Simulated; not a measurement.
# PdRe3, PBE with spin-orbit coupling: a self-consistent calculation at fixed positions

Program: an electronic-structure code (development build), plane waves with its own PAW datasets. The cell is a known structure type with other elements put in, at an estimated volume. It was generated, and needn't be a real material.

## Input

Lengths are in Å, energies in eV and positions fractional. Keys for the starting density, mixing and convergence are left out.

```yaml
crystal:
  lattice:
    - [3.81861638, 0.0, 0.0]
    - [0.0, 3.81861638, 0.0]
    - [0.0, 0.0, 3.81861638]
  atoms:
    - { symbol: Pd, position: [0.0, 0.0, 0.0], spin: 1, spin_axis: [0.0, 0.0, 1.0] }
    - { symbol: Re, position: [0.0, 0.5, 0.5], spin: 2, spin_axis: [0.0, 0.0, 1.0] }
    - { symbol: Re, position: [0.5, 0.0, 0.5], spin: 2, spin_axis: [0.0, 0.0, 1.0] }
    - { symbol: Re, position: [0.5, 0.5, 0.0], spin: 2, spin_axis: [0.0, 0.0, 1.0] }
kpoints:
  mp_grid: { grid: [5, 5, 5], shift: [0.0, 0.0, 0.0] }
magnetization:
  noncollinear: true
  spin_orbit: true
scf:
  occupations: { method: fermi_dirac }
hamiltonian:
  pseudopotentials: { kind: paw_fr }
  xc: pbe
basis:
  ecutwfc: 420
```

## Result

- Free energy: -39659.2150 eV per cell, -9914.8038 eV per atom (its zero depends on the PAW datasets)
- Energy extrapolated to zero smearing: -39659.1618 eV per cell
- Valence electrons: 63
- k-points at the start of the run: 18
- Spin: spinor wavefunctions, with every site's spin moment under 0.01 μB

Electrons near each atom are the smooth valence density's integral over a sphere (radii in Å: Pd 1.40, Re 1.40). The spheres may overlap, only waves up to 11 Å⁻¹ are summed, and the values aren't ionic charges.

| Atom | Electrons |
|---|---|
| Pd 1 | 17.94 |
| Re 2 | 14.01 |
| Re 3 | 14.01 |
| Re 4 | 14.01 |

Long-wave Fourier components of the smooth valence density, as its integral over the cell times exp(-iG·r), in electrons:

| h k l | d, Å | Re | Im |
|---|---|---|---|
| 0 0 1 | 3.819 | 3.38 | 0.00 |
| 0 1 0 | 3.819 | 3.38 | 0.00 |
| 1 0 0 | 3.819 | 3.38 | 0.00 |
| 0 1 1 | 2.700 | 3.34 | 0.00 |
| 0 1 -1 | 2.700 | 3.34 | 0.00 |
| 1 0 1 | 2.700 | 3.34 | 0.00 |
| 1 0 -1 | 2.700 | 3.34 | 0.00 |
| 1 1 0 | 2.700 | 3.34 | 0.00 |
| 1 -1 0 | 2.700 | 3.34 | 0.00 |
| 1 1 1 | 2.205 | 24.5 | 0.00 |
| 1 1 -1 | 2.205 | 24.5 | 0.00 |
| 1 -1 1 | 2.205 | 24.5 | 0.00 |
| 1 -1 -1 | 2.205 | 24.5 | 0.00 |
| 0 0 2 | 1.909 | 19.1 | 0.00 |

This state isn't known to be the ground state.
